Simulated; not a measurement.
# K2Er2S4, PBE: a self-consistent calculation at fixed positions

Program: an electronic-structure code (development build), plane waves with its own PAW datasets. The cell is disordered. It was generated, and needn't be a real material.

## Input

Lengths are in Å, energies in eV and positions fractional. Keys for the starting density, mixing and convergence are left out.

```yaml
crystal:
  lattice:
    - [6.241759, -0.678823, -0.044238]
    - [-0.346059, 5.549097, -0.001162]
    - [-0.659901, -0.292174, 6.112295]
  atoms:
    - { symbol: K, position: [0.494873, 0.814575, 0.563729] }
    - { symbol: K, position: [0.717666, 0.058995, 0.098069] }
    - { symbol: Er, position: [0.953119, 0.610908, 0.374013] }
    - { symbol: Er, position: [0.252309, 0.280483, 0.772718] }
    - { symbol: S, position: [0.745703, 0.308094, 0.684425] }
    - { symbol: S, position: [0.265666, 0.13957, 0.216882] }
    - { symbol: S, position: [0.890598, 0.709466, 0.821961] }
    - { symbol: S, position: [0.522121, 0.538891, 0.145538] }
kpoints:
  mp_grid: { grid: [3, 4, 3], shift: [0.5, 0.0, 0.5] }
magnetization:
  spin_polarized: false
scf:
  occupations: { method: fermi_dirac }
  lower_state_search: "off"
hamiltonian:
  pseudopotentials: { kind: paw }
  xc: pbe
basis:
  ecutwfc: 420
```

## Result

- Free energy: -30861.9247 eV per cell, -3857.7406 eV per atom (its zero depends on the PAW datasets)
- Energy extrapolated to zero smearing: -30861.3357 eV per cell
- Valence electrons: 86
- k-points at the start of the run: 19
- Spin: not polarised

Electrons near each atom are the smooth valence density's integral over a sphere (radii in Å: K 1.40, Er 1.40, S 1.32). The spheres may overlap, only waves up to 11 Å⁻¹ are summed, and the values aren't ionic charges.

| Atom | Electrons |
|---|---|
| K 1 | 7.93 |
| K 2 | 7.94 |
| Er 3 | 19.95 |
| Er 4 | 19.91 |
| S 5 | 5.28 |
| S 6 | 5.17 |
| S 7 | 5.22 |
| S 8 | 5.28 |

Long-wave Fourier components of the smooth valence density, as its integral over the cell times exp(-iG·r), in electrons:

| h k l | d, Å | Re | Im |
|---|---|---|---|
| 1 0 0 | 6.145 | 7.44 | -2.70 |
| 0 0 1 | 6.107 | -7.25 | 4.01 |
| 0 1 0 | 5.469 | -12.9 | -4.74 |
| 1 0 -1 | 4.610 | -23.3 | 5.70 |
| 1 -1 0 | 4.496 | 6.51 | -8.23 |
| 0 1 -1 | 4.203 | -9.04 | -16.3 |
| 1 0 1 | 4.098 | 6.86 | -9.03 |
| 0 1 1 | 3.957 | 27.9 | -11.8 |
| 1 1 0 | 3.770 | -31.5 | 7.64 |
| 1 -1 -1 | 3.684 | 22.8 | -8.16 |
| 1 -1 1 | 3.560 | 2.78 | 24.1 |
| 1 1 -1 | 3.385 | 6.92 | 11.1 |
| 2 0 0 | 3.072 | -4.28 | 9.07 |
| 1 1 1 | 3.057 | 11.8 | -0.29 |

This state isn't known to be the ground state.
